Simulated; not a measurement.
# S2LuRb, r2SCAN: a self-consistent calculation at fixed positions

Program: an electronic-structure code (development build), plane waves with its own PAW datasets. The cell is a known structure type with other elements put in, at an estimated volume. It was generated, and needn't be a real material.

## Input

Lengths are in Å, energies in eV and positions fractional. Keys for the starting density, mixing and convergence are left out.

```yaml
crystal:
  lattice:
    - [4.077219, 0.0, 0.0]
    - [-2.038609, 3.53098, 0.0]
    - [0.0, -2.353983, 7.771864]
  atoms:
    - { symbol: S, position: [0.23179, 0.46358, 0.69537] }
    - { symbol: S, position: [0.76821, 0.53642, 0.30463] }
    - { symbol: Lu, position: [0.5, 0.0, 0.5] }
    - { symbol: Rb, position: [0.0, 0.0, 0.0] }
kpoints:
  mp_grid: { grid: [5, 5, 3], shift: [0.0, 0.5, 0.5] }
magnetization:
  spin_polarized: false
scf:
  occupations: { method: fermi_dirac }
  lower_state_search: "off"
hamiltonian:
  pseudopotentials: { kind: paw }
  xc: r2scan
basis:
  ecutwfc: 500
```

## Result

- Free energy: -19841.6362 eV per cell, -4960.4091 eV per atom (its zero depends on the PAW datasets)
- Energy extrapolated to zero smearing: -19841.6362 eV per cell
- Valence electrons: 46
- k-points at the start of the run: 24
- Spin: not polarised

Electrons near each atom are the smooth valence density's integral over a sphere (radii in Å: S 1.32, Lu 1.40, Rb 1.40). The spheres may overlap, only waves up to 11 Å⁻¹ are summed, and the values aren't ionic charges.

| Atom | Electrons |
|---|---|
| S 1 | 5.37 |
| S 2 | 5.37 |
| Lu 3 | 22.68 |
| Rb 4 | 7.47 |

Long-wave Fourier components of the smooth valence density, as its integral over the cell times exp(-iG·r), in electrons:

| h k l | d, Å | Re | Im |
|---|---|---|---|
| 0 0 1 | 7.772 | -19.1 | 0.00 |
| 0 0 2 | 3.886 | 18.8 | 0.00 |
| 0 1 -1 | 3.491 | -12.7 | 0.00 |
| 1 -1 0 | 3.491 | -12.7 | 0.00 |
| 1 0 0 | 3.491 | -12.7 | 0.00 |
| 0 1 0 | 3.379 | 16.7 | 0.00 |
| 1 0 -1 | 3.379 | 16.7 | 0.00 |
| 1 -1 1 | 3.379 | 16.7 | 0.00 |
| 0 1 -2 | 3.020 | 26.3 | 0.00 |
| 1 0 1 | 3.020 | 26.3 | 0.00 |
| 1 -1 -1 | 3.020 | 26.3 | 0.00 |
| 1 0 -2 | 2.815 | -10.1 | 0.00 |
| 0 1 1 | 2.815 | -10.1 | 0.00 |
| 1 -1 2 | 2.815 | -10.1 | 0.00 |

This state isn't known to be the ground state.
